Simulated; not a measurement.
# Cu2Al2Br8, r2SCAN: a self-consistent calculation at fixed positions

Program: an electronic-structure code (development build), plane waves with its own PAW datasets. The cell is a slab in vacuum. It was generated, and needn't be a real material.

## Input

Lengths are in Å, energies in eV and positions fractional. Keys for the starting density, mixing and convergence are left out.

```yaml
crystal:
  lattice:
    - [5.582446, 0.0, 0.0]
    - [-0.013346, -10.718788, 0.0]
    - [0.0, 0.0, 21.32863685]
  atoms:
    - { symbol: Cu, position: [0.496934, 0.494555, 0.40084606] }
    - { symbol: Cu, position: [0.49515, 0.003771, 0.39887387] }
    - { symbol: Al, position: [0.000224, 0.749766, 0.39852524] }
    - { symbol: Al, position: [0.500511, 0.25752, 0.531799] }
    - { symbol: Br, position: [0.222952, 0.631667, 0.46088114] }
    - { symbol: Br, position: [0.249648, 0.372826, 0.59376835] }
    - { symbol: Br, position: [0.762339, 0.627512, 0.60147477] }
    - { symbol: Br, position: [0.733826, 0.371213, 0.4694431] }
    - { symbol: Br, position: [0.774589, 0.875288, 0.45772082] }
    - { symbol: Br, position: [0.739554, 0.131961, 0.59375376] }
    - { symbol: Br, position: [0.234126, 0.876545, 0.59821672] }
    - { symbol: Br, position: [0.247394, 0.124587, 0.47060789] }
kpoints:
  mp_grid: { grid: [3, 2, 1], shift: [0.5, 0.5, 0.0] }
magnetization:
  spin_polarized: false
scf:
  occupations: { method: gaussian, width: 0.0102 }
  lower_state_search: "off"
hamiltonian:
  pseudopotentials: { kind: paw }
  xc: r2scan
efield:
  axis: 3
  dipole_correction: true
basis:
  ecutwfc: 500
```

## Result

- Free energy: -36687.0883 eV per cell, -3057.2574 eV per atom (its zero depends on the PAW datasets)
- Energy extrapolated to zero smearing: -36687.0860 eV per cell
- Valence electrons: 100
- k-points at the start of the run: 3
- Spin: not polarised

Electrons near each atom are the smooth valence density's integral over a sphere (radii in Å: Cu 1.40, Al 1.40, Br 1.40). The spheres may overlap, only waves up to 11 Å⁻¹ are summed, and the values aren't ionic charges.

| Atom | Electrons |
|---|---|
| Cu 1 | 18.16 |
| Cu 2 | 18.14 |
| Al 3 | 2.17 |
| Al 4 | 2.46 |
| Br 5 | 6.16 |
| Br 6 | 6.10 |
| Br 7 | 5.80 |
| Br 8 | 6.21 |
| Br 9 | 6.16 |
| Br 10 | 6.09 |
| Br 11 | 5.80 |
| Br 12 | 6.13 |

Long-wave Fourier components of the smooth valence density, as its integral over the cell times exp(-iG·r), in electrons:

| h k l | d, Å | Re | Im |
|---|---|---|---|
| 0 0 1 | 21.329 | -85.0 | -13.4 |
| 0 1 0 | 10.719 | 0.21 | -1.04 |
| 0 0 2 | 10.664 | 47.0 | 23.0 |
| 0 1 1 | 9.577 | 1.71 | 1.24 |
| 0 1 -1 | 9.577 | -1.93 | 2.09 |
| 0 1 2 | 7.560 | -3.14 | -2.46 |
| 0 1 -2 | 7.560 | 2.88 | -3.44 |
| 0 0 3 | 7.109 | -2.53 | -26.2 |
| 0 1 3 | 5.925 | 3.74 | 3.63 |
| 0 1 -3 | 5.925 | -3.03 | 3.81 |
| 1 0 0 | 5.582 | -32.6 | -0.89 |
| 1 0 1 | 5.401 | 25.9 | 19.6 |
| 1 0 -1 | 5.401 | 26.8 | -17.9 |
| 0 2 0 | 5.359 | 29.5 | 0.49 |

This state isn't known to be the ground state.
